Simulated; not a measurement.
# BiGeHf2S2, r2SCAN: a self-consistent calculation at fixed positions

Program: an electronic-structure code (development build), plane waves with its own PAW datasets. The cell is a crystal's, with a point defect. It was generated, and needn't be a real material.

## Input

Lengths are in Å, energies in eV and positions fractional. Keys for the starting density, mixing and convergence are left out.

```yaml
crystal:
  lattice:
    - [3.749365, -0.037516, -0.058056]
    - [-0.037516, 3.930367, -0.022254]
    - [-0.127691, -0.048946, 8.112088]
  atoms:
    - { symbol: Bi, position: [0.999239, 0.004903, 0.978894] }
    - { symbol: Ge, position: [0.465685, 0.46835, 0.974523] }
    - { symbol: Hf, position: [0.082683, 0.469696, 0.299409] }
    - { symbol: Hf, position: [0.483423, 0.968092, 0.726108] }
    - { symbol: S, position: [0.981568, 0.485934, 0.625856] }
    - { symbol: S, position: [0.509785, 0.053078, 0.386646] }
kpoints:
  mp_grid: { grid: [5, 5, 3], shift: [0.5, 0.0, 0.0] }
magnetization:
  spin_polarized: true
scf:
  occupations: { method: fermi_dirac, width: 0.0206 }
hamiltonian:
  pseudopotentials: { kind: paw }
  xc: r2scan
total_charge: -1
basis:
  ecutwfc: 500
```

## Result

- Free energy: -49979.0296 eV per cell, -8329.8383 eV per atom (its zero depends on the PAW datasets)
- Energy extrapolated to zero smearing: -49979.0272 eV per cell
- Valence electrons: 94
- k-points at the start of the run: 38
- Spin: collinear
- Total spin moment of the cell: about 0.1 μB

Electrons near each atom are the smooth valence density's integral over a sphere (radii in Å: Bi 1.40, Ge 1.40, Hf 1.40, S 1.32). The spheres may overlap, only waves up to 11 Å⁻¹ are summed, and the values aren't ionic charges. The spin moments are the program's own, from other spheres that don't overlap.

| Atom | Electrons | Spin moment, μB |
|---|---|---|
| Bi 1 | 13.37 | 0.00 |
| Ge 2 | 13.43 | 0.00 |
| Hf 3 | 23.97 | 0.06 |
| Hf 4 | 24.10 | 0.01 |
| S 5 | 5.49 | 0.00 |
| S 6 | 5.56 | 0.00 |

Long-wave Fourier components of the smooth valence density, as its integral over the cell times exp(-iG·r), in electrons:

| h k l | d, Å | Re | Im |
|---|---|---|---|
| 0 0 1 | 8.109 | 7.57 | 5.10 |
| 0 0 2 | 4.054 | -15.0 | 12.1 |
| 0 1 0 | 3.930 | -1.01 | -3.88 |
| 1 0 0 | 3.747 | -3.53 | -13.5 |
| 0 1 -1 | 3.553 | 9.32 | -32.4 |
| 0 1 1 | 3.519 | -5.59 | 30.8 |
| 1 0 -1 | 3.443 | 3.63 | 30.7 |
| 1 0 1 | 3.362 | -9.91 | -29.2 |
| 0 1 -2 | 2.839 | -7.69 | 7.90 |
| 0 1 2 | 2.805 | 0.45 | -13.3 |
| 1 0 -2 | 2.796 | -2.89 | -0.98 |
| 1 -1 0 | 2.739 | -16.5 | 12.0 |
| 1 0 2 | 2.710 | 6.93 | 13.9 |
| 0 0 3 | 2.703 | 37.0 | 1.63 |

This state isn't known to be the ground state.
